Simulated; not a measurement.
# Ni2Ge2Dy, PBE +U: a self-consistent calculation at fixed positions

Program: an electronic-structure code (development build), plane waves with its own PAW datasets. The cell is a known structure type with other elements put in, at an estimated volume. It was generated, and needn't be a real material.

## Input

Lengths are in Å, energies in eV and positions fractional. Keys for the starting density, mixing and convergence are left out.

```yaml
crystal:
  lattice:
    - [0.0, 3.9887329, 0.0]
    - [3.9887329, 0.0, 0.0]
    - [1.99436645, 1.99436645, -5.1341816]
  atoms:
    - { symbol: Ni, position: [0.75, 0.25, 0.5], spin: 2.0 }
    - { symbol: Ni, position: [0.25, 0.75, 0.5], spin: 2.0 }
    - { symbol: Ge, position: [0.372, 0.372, 0.256] }
    - { symbol: Ge, position: [0.628, 0.628, 0.744] }
    - { symbol: Dy, position: [0.0, 0.0, 0.0], spin: 5.0 }
kpoints:
  mp_grid: { grid: [5, 5, 4], shift: [0.5, 0.5, 0.0] }
magnetization:
  spin_polarized: true
scf:
  occupations: { method: fermi_dirac }
hamiltonian:
  pseudopotentials: { kind: paw }
  xc: pbe
  hubbard:
    projectors: all-electron-ortho-atomic
    sites:
      - { species: Dy, l: f, u_eff: 4.05 }
      - { species: Ni, l: d, u_eff: 3.73 }
basis:
  ecutwfc: 420
```

## Result

- Free energy: -30874.0603 eV per cell, -6174.8121 eV per atom (its zero depends on the PAW datasets)
- Energy extrapolated to zero smearing: -30874.0019 eV per cell
- Valence electrons: 84
- k-points at the start of the run: 33
- Spin: collinear
- Total spin moment of the cell: about 5.4 μB

Electrons near each atom are the smooth valence density's integral over a sphere (radii in Å: Ni 1.38, Ge 1.40, Dy 1.40). The spheres may overlap, only waves up to 11 Å⁻¹ are summed, and the values aren't ionic charges. The spin moments are the program's own, from other spheres that don't overlap.

| Atom | Electrons | Spin moment, μB |
|---|---|---|
| Ni 1 | 17.88 | 0.12 |
| Ni 2 | 17.88 | 0.12 |
| Ge 3 | 13.28 | 0.00 |
| Ge 4 | 13.28 | 0.00 |
| Dy 5 | 17.67 | 5.04 |

Long-wave Fourier components of the smooth valence density, as its integral over the cell times exp(-iG·r), in electrons:

| h k l | d, Å | Re | Im |
|---|---|---|---|
| 0 0 1 | 5.134 | -17.0 | 0.00 |
| 0 1 0 | 3.718 | -0.68 | 0.00 |
| 0 1 1 | 3.718 | -0.68 | 0.00 |
| 1 0 0 | 3.718 | -0.68 | 0.00 |
| 1 0 1 | 3.718 | -0.68 | 0.00 |
| 1 1 1 | 2.821 | 3.93 | 0.00 |
| 1 -1 0 | 2.821 | 3.92 | 0.00 |
| 0 1 2 | 2.598 | 24.3 | 0.00 |
| 0 1 -1 | 2.598 | 24.3 | 0.00 |
| 1 0 2 | 2.598 | 24.3 | 0.00 |
| 1 0 -1 | 2.598 | 24.3 | 0.00 |
| 0 0 2 | 2.567 | 18.6 | 0.00 |
| 1 1 0 | 2.472 | 34.5 | 0.00 |
| 1 1 2 | 2.472 | 34.5 | 0.00 |

This state isn't known to be the ground state. An open f shell has many self-consistent states, and a run often ends in a higher one.
